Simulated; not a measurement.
# Na2O4H2, r2SCAN: a self-consistent calculation at fixed positions

Program: an electronic-structure code (development build), plane waves with its own PAW datasets. The cell is a crystal's, with a point defect. It was generated, and needn't be a real material.

## Input

Lengths are in Å, energies in eV and positions fractional. Keys for the starting density, mixing and convergence are left out.

```yaml
crystal:
  lattice:
    - [3.467869, 0.098002, -0.007774]
    - [1.590878, -5.028002, -0.006841]
    - [0.011345, -0.002953, -5.08335]
  atoms:
    - { symbol: Na, position: [0.336761, 0.369134, 0.756307] }
    - { symbol: O, position: [0.707591, 0.611949, 0.293273] }
    - { symbol: H, position: [0.99635, 0.054508, 0.736624] }
    - { symbol: H, position: [0.02172, 0.954491, 0.240272] }
    - { symbol: O, position: [0.175614, 0.787417, 0.960119] }
    - { symbol: Na, position: [0.886681, 0.228089, 0.480684] }
    - { symbol: O, position: [0.906459, 0.249718, 0.996233] }
    - { symbol: O, position: [0.131907, 0.775879, 0.510405] }
kpoints:
  mp_grid: { grid: [5, 4, 4], shift: [0.5, 0.0, 0.0] }
magnetization:
  spin_polarized: false
scf:
  occupations: { method: fermi_dirac, width: 0.0111 }
  lower_state_search: "off"
hamiltonian:
  pseudopotentials: { kind: paw }
  xc: r2scan
basis:
  ecutwfc: 500
```

## Result

- Free energy: -5266.8300 eV per cell, -658.3538 eV per atom (its zero depends on the PAW datasets)
- Energy extrapolated to zero smearing: -5266.8296 eV per cell
- Valence electrons: 44
- k-points at the start of the run: 42
- Spin: not polarised

Electrons near each atom are the smooth valence density's integral over a sphere (radii in Å: Na 1.40, O 0.95, H 0.66). The spheres may overlap, only waves up to 11 Å⁻¹ are summed, and the values aren't ionic charges.

| Atom | Electrons |
|---|---|
| Na 1 | 8.52 |
| O 2 | 5.20 |
| H 3 | 0.51 |
| H 4 | 0.42 |
| O 5 | 5.24 |
| Na 6 | 8.70 |
| O 7 | 5.40 |
| O 8 | 5.29 |

Long-wave Fourier components of the smooth valence density, as the integral over the cell of the density times exp(-iG·r), in electrons:

| h k l | d, Å | Re | Im |
|---|---|---|---|
| 0 0 1 | 5.083 | -3.30 | 3.49 |
| 0 1 0 | 5.071 | -4.78 | -4.67 |
| 0 1 1 | 3.592 | 6.51 | -0.34 |
| 0 1 -1 | 3.588 | -6.16 | 1.80 |
| 1 0 0 | 3.336 | 10.7 | -1.82 |
| 1 1 0 | 3.223 | 13.2 | -2.56 |
| 1 0 1 | 2.794 | 8.53 | -5.81 |
| 1 0 -1 | 2.784 | -13.1 | -1.59 |
| 1 1 1 | 2.728 | -12.1 | 1.39 |
| 1 1 -1 | 2.716 | 8.35 | 0.19 |
| 0 0 2 | 2.542 | 6.77 | 5.37 |
| 0 2 0 | 2.535 | -16.0 | 3.73 |
| 1 -1 0 | 2.490 | -0.71 | 2.16 |
| 1 2 0 | 2.354 | 1.46 | -1.73 |

This state isn't known to be the ground state.
